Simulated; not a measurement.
# Au2TmIn, PBE: a self-consistent calculation at fixed positions

Program: an electronic-structure code (development build), plane waves with its own PAW datasets. The cell is strained, with displaced atoms. It was generated, and needn't be a real material.

## Input

Lengths are in Å, energies in eV and positions fractional. Keys for the starting density, mixing and convergence are left out.

```yaml
crystal:
  lattice:
    - [0.037544, 3.457668, 3.448003]
    - [3.449071, 0.027693, 3.457853]
    - [3.43382, 3.452268, 0.042944]
  atoms:
    - { symbol: Au, position: [0.240246, 0.247246, 0.268963] }
    - { symbol: Au, position: [0.756248, 0.737375, 0.752394] }
    - { symbol: Tm, position: [0.519532, 0.47231, 0.522867] }
    - { symbol: In, position: [0.025214, 0.996659, 0.96404] }
kpoints:
  mp_grid: { grid: [5, 5, 5], shift: [0.0, 0.5, 0.5] }
magnetization:
  spin_polarized: false
scf:
  occupations: { method: fermi_dirac }
  lower_state_search: "off"
hamiltonian:
  pseudopotentials: { kind: paw }
  xc: pbe
basis:
  ecutwfc: 420
```

## Result

- Free energy: -44810.2510 eV per cell, -11202.5627 eV per atom (its zero depends on the PAW datasets)
- Energy extrapolated to zero smearing: -44810.0481 eV per cell
- Valence electrons: 74
- k-points at the start of the run: 63
- Spin: not polarised

Electrons near each atom are the smooth valence density's integral over a sphere (radii in Å: Au 1.40, Tm 1.40, In 1.40). The spheres may overlap, only waves up to 11 Å⁻¹ are summed, and the values aren't ionic charges.

| Atom | Electrons |
|---|---|
| Au 1 | 17.91 |
| Au 2 | 17.90 |
| Tm 3 | 20.99 |
| In 4 | 11.52 |

Long-wave Fourier components of the smooth valence density, as the integral over the cell of the density times exp(-iG·r), in electrons:

| h k l | d, Å | Re | Im |
|---|---|---|---|
| 1 1 1 | 4.004 | -7.85 | 2.50 |
| 0 1 0 | 3.962 | -9.42 | -2.98 |
| 1 0 0 | 3.946 | -7.35 | 0.78 |
| 0 0 1 | 3.938 | -10.3 | 4.75 |
| 1 0 1 | 3.441 | -1.34 | -2.45 |
| 1 1 0 | 3.431 | -0.80 | -1.84 |
| 0 1 1 | 3.422 | -0.89 | 3.06 |
| 1 2 1 | 2.442 | 38.6 | 2.55 |
| 2 1 1 | 2.441 | 38.4 | -3.29 |
| 1 1 2 | 2.434 | 37.8 | -2.73 |
| 1 -1 0 | 2.419 | 37.6 | -5.76 |
| 0 1 -1 | 2.418 | 37.4 | 5.19 |
| 1 0 -1 | 2.405 | 37.5 | -0.52 |
| 2 1 2 | 2.086 | -6.89 | 5.08 |

This state isn't known to be the ground state. Spin polarisation was switched off, and a magnetic state may lie much lower.
